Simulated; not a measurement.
# Cu5Sr, PBE: a self-consistent calculation at fixed positions

Program: an electronic-structure code (development build), plane waves with its own PAW datasets. The cell is strained, with displaced atoms. It was generated, and needn't be a real material.

## Input

Lengths are in Å, energies in eV and positions fractional. Keys for the starting density, mixing and convergence are left out.

```yaml
crystal:
  lattice:
    - [5.36627, -0.017125, 0.085796]
    - [-2.697966, 4.751017, 0.02342]
    - [0.066177, 0.059067, 4.036732]
  atoms:
    - { symbol: Cu, position: [0.340061, 0.656204, 0.997841] }
    - { symbol: Cu, position: [0.636332, 0.297774, 0.013396] }
    - { symbol: Sr, position: [0.983915, 0.950748, 0.985203] }
    - { symbol: Cu, position: [0.506452, 0.002989, 0.506087] }
    - { symbol: Cu, position: [0.483308, 0.493688, 0.474626] }
    - { symbol: Cu, position: [0.972879, 0.494698, 0.489663] }
kpoints:
  mp_grid: { grid: [4, 4, 5], shift: [0.0, 0.5, 0.0] }
magnetization:
  spin_polarized: false
scf:
  occupations: { method: fermi_dirac }
  lower_state_search: "off"
hamiltonian:
  pseudopotentials: { kind: paw }
  xc: pbe
basis:
  ecutwfc: 420
```

## Result

- Free energy: -36670.2661 eV per cell, -6111.7110 eV per atom (its zero depends on the PAW datasets)
- Energy extrapolated to zero smearing: -36670.2194 eV per cell
- Valence electrons: 105
- k-points at the start of the run: 40
- Spin: not polarised

Electrons near each atom are the smooth valence density's integral over a sphere (radii in Å: Cu 1.40, Sr 1.40). The spheres may overlap, only waves up to 11 Å⁻¹ are summed, and the values aren't ionic charges.

| Atom | Electrons |
|---|---|
| Cu 1 | 18.53 |
| Cu 2 | 18.56 |
| Sr 3 | 8.06 |
| Cu 4 | 18.54 |
| Cu 5 | 18.53 |
| Cu 6 | 18.50 |

Long-wave Fourier components of the smooth valence density, as the integral over the cell of the density times exp(-iG·r), in electrons:

| h k l | d, Å | Re | Im |
|---|---|---|---|
| 0 1 0 | 4.741 | -24.7 | -1.52 |
| 1 -1 0 | 4.683 | -25.8 | -1.16 |
| 1 0 0 | 4.655 | -30.3 | 0.98 |
| 0 0 1 | 4.034 | -9.83 | -3.59 |
| 0 1 1 | 3.117 | 4.99 | 5.60 |
| 1 0 1 | 3.114 | 2.91 | -0.46 |
| 1 -1 1 | 3.078 | 4.60 | -0.17 |
| 1 -1 -1 | 3.035 | 6.79 | 1.74 |
| 0 1 -1 | 3.030 | 8.03 | -3.54 |
| 1 0 -1 | 2.986 | 0.85 | -4.35 |
| 1 -2 0 | 2.732 | 16.7 | -6.81 |
| 1 1 0 | 2.715 | 16.5 | 7.51 |
| 2 -1 0 | 2.682 | 18.2 | -7.67 |
| 0 2 0 | 2.370 | 25.5 | -1.32 |

This state isn't known to be the ground state.
